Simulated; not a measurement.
# Ag2S4Fe2, PBE: a self-consistent calculation at fixed positions

Program: an electronic-structure code (development build), plane waves with its own PAW datasets. The cell is strained, with displaced atoms. It was generated, and needn't be a real material.

## Input

Lengths are in Å, energies in eV and positions fractional. Keys for the starting density, mixing and convergence are left out.

```yaml
crystal:
  lattice:
    - [-0.025851, 5.700744, 0.003649]
    - [5.662626, -0.025851, 0.031609]
    - [2.789627, 2.834126, -5.178914]
  atoms:
    - { symbol: Ag, position: [0.977243, 0.970131, 0.04724] }
    - { symbol: Ag, position: [0.742406, 0.24617, 0.49318] }
    - { symbol: S, position: [0.354906, 0.408756, 0.76251] }
    - { symbol: S, position: [0.580123, 0.136188, 0.272481] }
    - { symbol: S, position: [0.872753, 0.808723, 0.766963] }
    - { symbol: S, position: [0.148993, 0.61505, 0.258692] }
    - { symbol: Fe, position: [0.525044, 0.524877, 0.976431] }
    - { symbol: Fe, position: [0.281045, 0.754461, 0.493028] }
kpoints:
  mp_grid: { grid: [4, 4, 4], shift: [0.0, 0.0, 0.5] }
magnetization:
  spin_polarized: false
scf:
  occupations: { method: fermi_dirac }
  lower_state_search: "off"
hamiltonian:
  pseudopotentials: { kind: paw }
  xc: pbe
basis:
  ecutwfc: 420
```

## Result

- Free energy: -27750.4135 eV per cell, -3468.8017 eV per atom (its zero depends on the PAW datasets)
- Energy extrapolated to zero smearing: -27750.2627 eV per cell
- Valence electrons: 94
- k-points at the start of the run: 32
- Spin: not polarised

Electrons near each atom are the smooth valence density's integral over a sphere (radii in Å: Ag 1.40, S 1.32, Fe 1.40). The spheres may overlap, only waves up to 11 Å⁻¹ are summed, and the values aren't ionic charges.

| Atom | Electrons |
|---|---|
| Ag 1 | 18.03 |
| Ag 2 | 18.11 |
| S 3 | 5.36 |
| S 4 | 5.48 |
| S 5 | 5.45 |
| S 6 | 5.35 |
| Fe 7 | 15.87 |
| Fe 8 | 15.75 |

Long-wave Fourier components of the smooth valence density, as its integral over the cell times exp(-iG·r), in electrons:

| h k l | d, Å | Re | Im |
|---|---|---|---|
| 0 0 1 | 5.196 | -0.88 | -4.01 |
| 1 0 0 | 5.001 | -2.12 | 5.17 |
| 0 1 0 | 4.995 | 0.30 | 4.30 |
| 1 0 1 | 4.995 | 5.00 | -3.11 |
| 0 1 1 | 4.949 | -1.20 | -0.59 |
| 1 -1 0 | 4.036 | -0.03 | 0.40 |
| 1 1 1 | 3.999 | 0.34 | -1.90 |
| 1 -1 1 | 3.198 | 49.7 | 7.59 |
| 1 1 0 | 3.183 | 46.8 | 9.99 |
| 1 -1 -1 | 3.177 | 50.1 | -11.8 |
| 1 1 2 | 3.156 | 47.9 | -14.2 |
| 0 1 -1 | 2.970 | 0.78 | 11.8 |
| 1 0 -1 | 2.962 | 4.21 | 6.32 |
| 1 0 2 | 2.959 | -2.60 | -5.14 |

This state isn't known to be the ground state.
